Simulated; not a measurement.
# Ag2Cd4Au2, r2SCAN: a self-consistent calculation at fixed positions

Program: an electronic-structure code (development build), plane waves with its own PAW datasets. The cell is strained, with displaced atoms. It was generated, and needn't be a real material.

## Input

Lengths are in Å, energies in eV and positions fractional. Keys for the starting density, mixing and convergence are left out.

```yaml
crystal:
  lattice:
    - [-3.40053, 0.004563, 3.403035]
    - [3.407597, 0.007208, 3.410102]
    - [0.002645, 6.824532, 0.011771]
  atoms:
    - { symbol: Ag, position: [0.015826, 0.994403, 0.001972] }
    - { symbol: Ag, position: [0.485311, 0.51013, 0.505898] }
    - { symbol: Cd, position: [0.998545, 0.489733, 0.2513] }
    - { symbol: Cd, position: [0.518348, 0.989478, 0.745072] }
    - { symbol: Cd, position: [0.006947, 0.486195, 0.750201] }
    - { symbol: Cd, position: [0.505524, 0.987135, 0.247972] }
    - { symbol: Au, position: [0.000161, 0.012583, 0.504526] }
    - { symbol: Au, position: [0.491442, 0.493252, 0.991927] }
kpoints:
  mp_grid: { grid: [4, 4, 3], shift: [0.0, 0.5, 0.0] }
magnetization:
  spin_polarized: false
scf:
  occupations: { method: fermi_dirac }
  lower_state_search: "off"
hamiltonian:
  pseudopotentials: { kind: paw }
  xc: r2scan
basis:
  ecutwfc: 500
```

## Result

- Free energy: -74608.6727 eV per cell, -9326.0841 eV per atom (its zero depends on the PAW datasets)
- Energy extrapolated to zero smearing: -74608.6322 eV per cell
- Valence electrons: 156
- k-points at the start of the run: 24
- Spin: not polarised

Electrons near each atom are the smooth valence density's integral over a sphere (radii in Å: Ag 1.40, Cd 1.40, Au 1.40). The spheres may overlap, only waves up to 11 Å⁻¹ are summed, and the values aren't ionic charges.

| Atom | Electrons |
|---|---|
| Ag 1 | 18.02 |
| Ag 2 | 18.03 |
| Cd 3 | 18.70 |
| Cd 4 | 18.73 |
| Cd 5 | 18.73 |
| Cd 6 | 18.70 |
| Au 7 | 17.83 |
| Au 8 | 17.82 |

Long-wave Fourier components of the smooth valence density, as its integral over the cell times exp(-iG·r), in electrons:

| h k l | d, Å | Re | Im |
|---|---|---|---|
| 0 0 1 | 6.824 | -0.46 | 1.78 |
| 0 1 0 | 4.821 | -0.01 | -0.38 |
| 1 0 0 | 4.811 | 0.12 | -1.98 |
| 0 1 1 | 3.943 | 1.60 | -0.93 |
| 1 0 1 | 3.936 | 0.88 | -1.87 |
| 0 1 -1 | 3.932 | 0.39 | 1.10 |
| 1 0 -1 | 3.929 | 1.60 | 0.05 |
| 0 0 2 | 3.412 | -4.78 | -1.79 |
| 1 1 0 | 3.406 | -4.73 | -1.94 |
| 1 -1 0 | 3.404 | -4.53 | 8.48 |
| 1 1 1 | 3.052 | -1.47 | 2.13 |
| 1 -1 -1 | 3.047 | 2.45 | -6.07 |
| 1 -1 1 | 3.045 | -1.62 | -3.09 |
| 1 1 -1 | 3.044 | 2.07 | -0.35 |

This state isn't known to be the ground state.
